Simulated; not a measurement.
# C3Mo2Ho2, PBE +U: a self-consistent calculation at fixed positions

Program: an electronic-structure code (development build), plane waves with its own PAW datasets. The cell matches entry 1521828 of the Crystallography Open Database, at 0.962 times its volume per atom.

## Input

Lengths are in Å, energies in eV and positions fractional. Keys for the starting density, mixing and convergence are left out.

```yaml
crystal:
  lattice:
    - [5.73396888, 1.63898906, 0.0]
    - [5.73396888, -1.63898906, 0.0]
    - [2.05777216, 0.0, -5.19653764]
  atoms:
    - { symbol: C, position: [0.7501, 0.7501, 0.7278], spin: 0.0 }
    - { symbol: C, position: [0.2499, 0.2499, 0.2722], spin: 0.0 }
    - { symbol: C, position: [0.0, 0.0, 0.0], spin: 0.0 }
    - { symbol: Mo, position: [0.1511, 0.1511, 0.6689], spin: 2.0 }
    - { symbol: Mo, position: [0.8489, 0.8489, 0.3311], spin: 2.0 }
    - { symbol: Ho, position: [0.3902, 0.3902, 0.8301], spin: 4.0 }
    - { symbol: Ho, position: [0.6098, 0.6098, 0.1699], spin: 4.0 }
kpoints:
  mp_grid: { grid: [6, 6, 4], shift: [0.5, 0.5, 0.0] }
magnetization:
  spin_polarized: true
scf:
  occupations: { method: fermi_dirac }
hamiltonian:
  pseudopotentials: { kind: paw }
  xc: pbe
  hubbard:
    projectors: all-electron-ortho-atomic
    sites:
      - { species: Ho, l: f, u: 6.43, j: 0.97 }
      - { species: Mo, l: d, u: 3.83, j: 0.86 }
basis:
  ecutwfc: 420
```

## Result

- Free energy: -33299.7898 eV per cell, -4757.1128 eV per atom (its zero depends on the PAW datasets)
- Energy extrapolated to zero smearing: -33299.7474 eV per cell
- Valence electrons: 82
- k-points at the start of the run: 72 (the crystal's symmetry wasn't imposed)
- Spin: collinear
- Total spin moment of the cell: about 8.0 μB

Electrons near each atom are the smooth valence density's integral over a sphere (radii in Å: C 1.06, Mo 1.40, Ho 1.40). The spheres may overlap, only waves up to 11 Å⁻¹ are summed, and the values aren't ionic charges. The spin moments are the program's own, from other spheres that don't overlap.

| Atom | Electrons | Spin moment, μB |
|---|---|---|
| C 1 | 4.00 | -0.01 |
| C 2 | 4.00 | -0.01 |
| C 3 | 4.00 | -0.01 |
| Mo 4 | 13.17 | -0.06 |
| Mo 5 | 13.17 | -0.06 |
| Ho 6 | 19.04 | 3.99 |
| Ho 7 | 19.04 | 3.99 |

Long-wave Fourier components of the smooth valence density, as its integral over the cell times exp(-iG·r), in electrons:

| h k l | d, Å | Re | Im |
|---|---|---|---|
| 1 1 0 | 5.331 | -3.98 | 0.00 |
| 0 0 1 | 5.197 | 8.56 | 0.00 |
| 1 1 1 | 4.681 | -0.89 | 0.00 |
| 1 1 -1 | 3.182 | 18.9 | 0.00 |
| 0 1 0 | 3.133 | -9.40 | 0.00 |
| 1 0 0 | 3.133 | -9.40 | 0.00 |
| 2 2 1 | 2.833 | -20.4 | 0.00 |
| 0 1 1 | 2.822 | 8.69 | 0.00 |
| 1 0 1 | 2.822 | 8.69 | 0.00 |
| 1 1 2 | 2.772 | -26.1 | 0.00 |
| 2 2 0 | 2.666 | -27.1 | 0.00 |
| 0 0 2 | 2.598 | -21.4 | 0.00 |
| 0 1 -1 | 2.563 | -28.9 | 0.00 |
| 1 0 -1 | 2.563 | -28.9 | 0.00 |

This state isn't known to be the ground state. An open f shell has many self-consistent states, and a run often ends in a higher one.
